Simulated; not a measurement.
# F6AgSn, a composed functional: a self-consistent calculation at fixed positions

Program: an electronic-structure code (development build), plane waves with its own PAW datasets. The cell matches entry 1509332 of the Crystallography Open Database, at 0.975 times its volume per atom.

## Input

Lengths are in Å, energies in eV and positions fractional. Keys for the starting density, mixing and convergence are left out.

```yaml
crystal:
  lattice:
    - [5.159909, 0.0, 0.0]
    - [-2.507623, 4.565112, 0.0]
    - [0.068227, -2.722487, 4.875202]
  atoms:
    - { symbol: F, position: [0.2508, 0.8537, 0.7367] }
    - { symbol: F, position: [0.7492, 0.1463, 0.2633] }
    - { symbol: F, position: [0.5758, 0.4399, 0.7232] }
    - { symbol: F, position: [0.4242, 0.5601, 0.2768] }
    - { symbol: F, position: [0.8644, 0.1243, 0.7376] }
    - { symbol: F, position: [0.1356, 0.8757, 0.2624] }
    - { symbol: Ag, position: [0.0, 0.0, 0.0] }
    - { symbol: Sn, position: [0.5, 0.0, 0.5] }
kpoints:
  mp_grid: { grid: [3, 3, 2], shift: [0, 0, 0] }
magnetization:
  spin_polarized: false
scf:
  occupations: { method: fermi_dirac }
hamiltonian:
  pseudopotentials: { kind: paw }
  xc: { exchange: pbe, correlation: pbe, exx: { coeff: 0.324 } }
basis:
  ecutwfc: 420
```

## Result

The hybrid ran on the mesh above. Its free energy and density were then corrected to a 4×5×4 mesh, by adding the change that a PBE run showed between the two meshes.

- Free energy: -18470.0808 eV per cell, -2308.7601 eV per atom (its zero depends on the PAW datasets)
- Valence electrons: 75
- k-points at the start of the run: 10
- Spin: not polarised

Electrons near each atom are the smooth valence density's integral over a sphere (radii in Å: F 0.96, Ag 1.40, Sn 1.40). The spheres may overlap, only waves up to 11 Å⁻¹ are summed, and the values aren't ionic charges.

| Atom | Electrons |
|---|---|
| F 1 | 6.78 |
| F 2 | 6.78 |
| F 3 | 6.80 |
| F 4 | 6.80 |
| F 5 | 6.78 |
| F 6 | 6.78 |
| Ag 7 | 17.94 |
| Sn 8 | 13.08 |

Long-wave Fourier components of the smooth valence density, as its integral over the cell times exp(-iG·r), in electrons:

| h k l | d, Å | Re | Im |
|---|---|---|---|
| 0 0 1 | 4.875 | 0.89 | 0.00 |
| 1 0 0 | 4.381 | 2.03 | 0.00 |
| 1 -1 0 | 4.282 | 2.61 | 0.00 |
| 0 1 -1 | 4.270 | 2.25 | 0.00 |
| 0 1 0 | 3.986 | 28.8 | 0.00 |
| 1 -1 1 | 3.788 | 27.4 | 0.00 |
| 1 0 -1 | 3.755 | 27.2 | 0.00 |
| 1 0 1 | 2.918 | 18.9 | 0.00 |
| 1 -1 -1 | 2.845 | 15.5 | 0.00 |
| 0 1 -2 | 2.764 | 16.0 | 0.00 |
| 1 1 -1 | 2.634 | 8.94 | 0.00 |
| 1 -2 1 | 2.601 | 1.55 | 0.00 |
| 2 -1 0 | 2.579 | 1.96 | 0.00 |
| 0 1 1 | 2.538 | 7.26 | 0.00 |

This state isn't known to be the ground state.
